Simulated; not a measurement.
# Bi2Hg3Cl8Se, revPBE: a self-consistent calculation at fixed positions

Program: an electronic-structure code (development build), plane waves with its own PAW datasets. The cell is a crystal's, with a point defect. It was generated, and needn't be a real material.

## Input

Lengths are in Å, energies in eV and positions fractional. Keys for the starting density, mixing and convergence are left out.

```yaml
crystal:
  lattice:
    - [-0.116878, 7.519131, 0.00324]
    - [6.729811, -3.861968, 0.064897]
    - [4.197169, -0.069364, -8.330547]
  atoms:
    - { symbol: Bi, position: [0.131707, 0.255701, 0.573938] }
    - { symbol: Bi, position: [0.86941, 0.743265, 0.429901] }
    - { symbol: Hg, position: [0.494172, 0.500668, 0.001468] }
    - { symbol: Hg, position: [0.003219, 0.498902, 0.002972] }
    - { symbol: Hg, position: [0.502397, 0.999226, 0.000123] }
    - { symbol: Cl, position: [0.757578, 0.003451, 0.496236] }
    - { symbol: Cl, position: [0.25349, 0.008779, 0.497487] }
    - { symbol: Cl, position: [0.470522, 0.400442, 0.70784] }
    - { symbol: Cl, position: [0.07482, 0.610968, 0.287854] }
    - { symbol: Cl, position: [0.53255, 0.613714, 0.285844] }
    - { symbol: Cl, position: [0.925723, 0.389239, 0.711203] }
    - { symbol: Cl, position: [0.957374, 0.907063, 0.84902] }
    - { symbol: Cl, position: [0.056366, 0.10108, 0.147981] }
    - { symbol: Se, position: [0.381224, 0.757834, 0.869996] }
kpoints:
  mp_grid: { grid: [3, 3, 2], shift: [0.0, 0.0, 0.0] }
magnetization:
  spin_polarized: false
scf:
  occupations: { method: fermi_dirac }
  lower_state_search: "off"
hamiltonian:
  pseudopotentials: { kind: paw }
  xc: revpbe
basis:
  ecutwfc: 420
```

## Result

- Free energy: -80425.8660 eV per cell, -5744.7047 eV per atom (its zero depends on the PAW datasets)
- Energy extrapolated to zero smearing: -80425.8594 eV per cell
- Valence electrons: 162
- k-points at the start of the run: 10
- Spin: not polarised

Electrons near each atom are the smooth valence density's integral over a sphere (radii in Å: Bi 1.40, Hg 1.40, Cl 1.28, Se 1.40). The spheres may overlap, only waves up to 11 Å⁻¹ are summed, and the values aren't ionic charges.

| Atom | Electrons |
|---|---|
| Bi 1 | 12.51 |
| Bi 2 | 12.47 |
| Hg 3 | 18.45 |
| Hg 4 | 18.46 |
| Hg 5 | 18.47 |
| Cl 6 | 6.19 |
| Cl 7 | 6.18 |
| Cl 8 | 6.19 |
| Cl 9 | 6.17 |
| Cl 10 | 6.18 |
| Cl 11 | 6.17 |
| Cl 12 | 6.20 |
| Cl 13 | 6.18 |
| Se 14 | 15.14 |

Long-wave Fourier components of the smooth valence density, as its integral over the cell times exp(-iG·r), in electrons:

| h k l | d, Å | Re | Im |
|---|---|---|---|
| 0 0 1 | 8.372 | 30.5 | 10.5 |
| 1 -1 0 | 6.445 | 0.44 | 11.7 |
| 0 1 1 | 6.378 | -8.49 | 10.8 |
| 1 0 0 | 6.290 | -0.81 | -11.0 |
| 0 1 0 | 5.986 | -14.4 | 14.0 |
| 1 -1 -1 | 5.822 | -23.8 | 15.2 |
| 1 0 1 | 5.699 | -23.3 | -14.9 |
| 1 -1 1 | 4.604 | -39.0 | 1.48 |
| 1 0 -1 | 4.550 | -37.9 | -0.23 |
| 0 1 2 | 4.482 | -35.9 | 1.15 |
| 0 0 2 | 4.186 | 47.2 | 11.6 |
| 0 1 -1 | 4.090 | -22.4 | 8.30 |
| 1 -1 -2 | 3.970 | -11.3 | 9.58 |
| 1 0 2 | 3.927 | -12.6 | -9.14 |

This state isn't known to be the ground state.
